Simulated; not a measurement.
# Sb2EuIO4, r2SCAN: a self-consistent calculation at fixed positions

Program: an electronic-structure code (development build), plane waves with its own PAW datasets. The cell is a known structure type with other elements put in, then strained and with its atoms displaced. It was generated, and needn't be a real material.

## Input

Lengths are in Å, energies in eV and positions fractional. Keys for the starting density, mixing and convergence are left out.

```yaml
crystal:
  lattice:
    - [4.041583, -0.001108, 0.136313]
    - [-0.001108, 3.808505, -0.003144]
    - [0.332176, -0.007661, 9.633967]
  atoms:
    - { symbol: Sb, position: [0.502382, 0.509002, 0.740435] }
    - { symbol: Sb, position: [0.50029, 0.49375, 0.257606] }
    - { symbol: Eu, position: [0.996133, 0.997147, 0.999609] }
    - { symbol: I, position: [0.996121, 0.003628, 0.498168] }
    - { symbol: O, position: [0.496651, 0.998758, 0.853223] }
    - { symbol: O, position: [0.990332, 0.507401, 0.849416] }
    - { symbol: O, position: [0.498137, 0.004237, 0.144739] }
    - { symbol: O, position: [0.99941, 0.491803, 0.145394] }
kpoints:
  mp_grid: { grid: [5, 5, 2], shift: [0.0, 0.0, 0.5] }
magnetization:
  spin_polarized: false
scf:
  occupations: { method: fermi_dirac }
  lower_state_search: standard
hamiltonian:
  pseudopotentials: { kind: paw }
  xc: r2scan
basis:
  ecutwfc: 500
```

## Result

- Free energy: -31578.4679 eV per cell, -3947.3085 eV per atom (its zero depends on the PAW datasets)
- Energy extrapolated to zero smearing: -31578.4664 eV per cell
- Valence electrons: 88
- k-points at the start of the run: 25
- Spin: not polarised

Electrons near each atom are the smooth valence density's integral over a sphere (radii in Å: Sb 1.40, Eu 1.40, I 1.40, O 0.95). The spheres may overlap, only waves up to 11 Å⁻¹ are summed, and the values aren't ionic charges.

| Atom | Electrons |
|---|---|
| Sb 1 | 12.84 |
| Sb 2 | 12.83 |
| Eu 3 | 14.72 |
| I 4 | 15.12 |
| O 5 | 5.70 |
| O 6 | 5.68 |
| O 7 | 5.70 |
| O 8 | 5.68 |

Long-wave Fourier components of the smooth valence density, as its integral over the cell times exp(-iG·r), in electrons:

| h k l | d, Å | Re | Im |
|---|---|---|---|
| 0 0 1 | 9.617 | 12.3 | 0.01 |
| 0 0 2 | 4.809 | -2.29 | -0.04 |
| 1 0 0 | 4.035 | 3.23 | 0.94 |
| 1 0 1 | 3.814 | 0.20 | 0.02 |
| 0 1 0 | 3.808 | 3.06 | -0.01 |
| 1 0 -1 | 3.633 | 0.90 | 0.12 |
| 0 1 -1 | 3.543 | 2.22 | 0.51 |
| 0 1 1 | 3.539 | -0.69 | 0.21 |
| 0 0 3 | 3.206 | -15.0 | -0.84 |
| 1 0 2 | 3.200 | 38.6 | 0.77 |
| 1 0 -2 | 2.992 | 36.9 | -0.14 |
| 0 1 -2 | 2.988 | 37.7 | -0.75 |
| 0 1 2 | 2.983 | 36.7 | 0.35 |
| 1 -1 0 | 2.770 | 17.5 | 0.03 |

This state isn't known to be the ground state.
